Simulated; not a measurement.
# Pt4Al4Ca3, a composed functional: a self-consistent calculation at fixed positions

Program: an electronic-structure code (development build), plane waves with its own PAW datasets. The cell is a crystal's, with a point defect. It was generated, and needn't be a real material.

## Input

Lengths are in Å, energies in eV and positions fractional. Keys for the starting density, mixing and convergence are left out.

```yaml
crystal:
  lattice:
    - [7.184619, 0.104854, -0.088745]
    - [0.062772, 4.29305, 0.04315]
    - [-0.096128, 0.078073, 7.776854]
  atoms:
    - { symbol: Pt, position: [0.810718, 0.218562, 0.384624] }
    - { symbol: Pt, position: [0.714931, 0.746264, 0.879486] }
    - { symbol: Pt, position: [0.290295, 0.270612, 0.11973] }
    - { symbol: Pt, position: [0.203676, 0.740628, 0.602496] }
    - { symbol: Al, position: [0.098205, 0.251662, 0.423463] }
    - { symbol: Al, position: [0.385507, 0.755512, 0.934408] }
    - { symbol: Al, position: [0.678302, 0.245721, 0.045705] }
    - { symbol: Al, position: [0.851717, 0.74556, 0.558001] }
    - { symbol: Ca, position: [0.473125, 0.689638, 0.324895] }
    - { symbol: Ca, position: [0.018138, 0.233289, 0.801131] }
    - { symbol: Ca, position: [0.516386, 0.280763, 0.66267] }
kpoints:
  mp_grid: { grid: [3, 4, 3], shift: [0.5, 0.5, 0.5] }
magnetization:
  spin_polarized: false
scf:
  occupations: { method: fermi_dirac }
  lower_state_search: "off"
hamiltonian:
  pseudopotentials: { kind: paw }
  xc: { exchange: { rpw86: 0.18, b88: 0.82 }, correlation: lda }
basis:
  ecutwfc: 420
```

## Result

- Free energy: -58410.2992 eV per cell, -5310.0272 eV per atom (its zero depends on the PAW datasets)
- Energy extrapolated to zero smearing: -58410.1898 eV per cell
- Valence electrons: 114
- k-points at the start of the run: 18
- Spin: not polarised

Electrons near each atom are the smooth valence density's integral over a sphere (radii in Å: Pt 1.40, Al 1.40, Ca 1.40). The spheres may overlap, only waves up to 11 Å⁻¹ are summed, and the values aren't ionic charges.

| Atom | Electrons |
|---|---|
| Pt 1 | 17.28 |
| Pt 2 | 17.18 |
| Pt 3 | 16.99 |
| Pt 4 | 17.13 |
| Al 5 | 2.73 |
| Al 6 | 2.19 |
| Al 7 | 2.14 |
| Al 8 | 2.33 |
| Ca 9 | 8.56 |
| Ca 10 | 8.54 |
| Ca 11 | 8.55 |

Long-wave Fourier components of the smooth valence density, as its integral over the cell times exp(-iG·r), in electrons:

| h k l | d, Å | Re | Im |
|---|---|---|---|
| 0 0 1 | 7.774 | -7.24 | 7.12 |
| 1 0 0 | 7.181 | -4.93 | -0.88 |
| 1 0 -1 | 5.342 | -3.88 | -5.19 |
| 1 0 1 | 5.210 | -10.3 | 7.23 |
| 0 1 0 | 4.291 | -3.51 | -7.06 |
| 0 0 2 | 3.887 | -2.50 | 4.18 |
| 0 1 1 | 3.790 | -19.0 | -1.80 |
| 1 1 0 | 3.732 | 5.76 | -2.65 |
| 0 1 -1 | 3.724 | 17.4 | -2.88 |
| 1 -1 0 | 3.636 | 5.17 | 11.7 |
| 2 0 0 | 3.590 | -23.9 | 2.14 |
| 1 0 -2 | 3.455 | 45.7 | -6.35 |
| 1 0 2 | 3.383 | -39.7 | 5.02 |
| 1 1 1 | 3.371 | -37.6 | -5.94 |

This state isn't known to be the ground state.
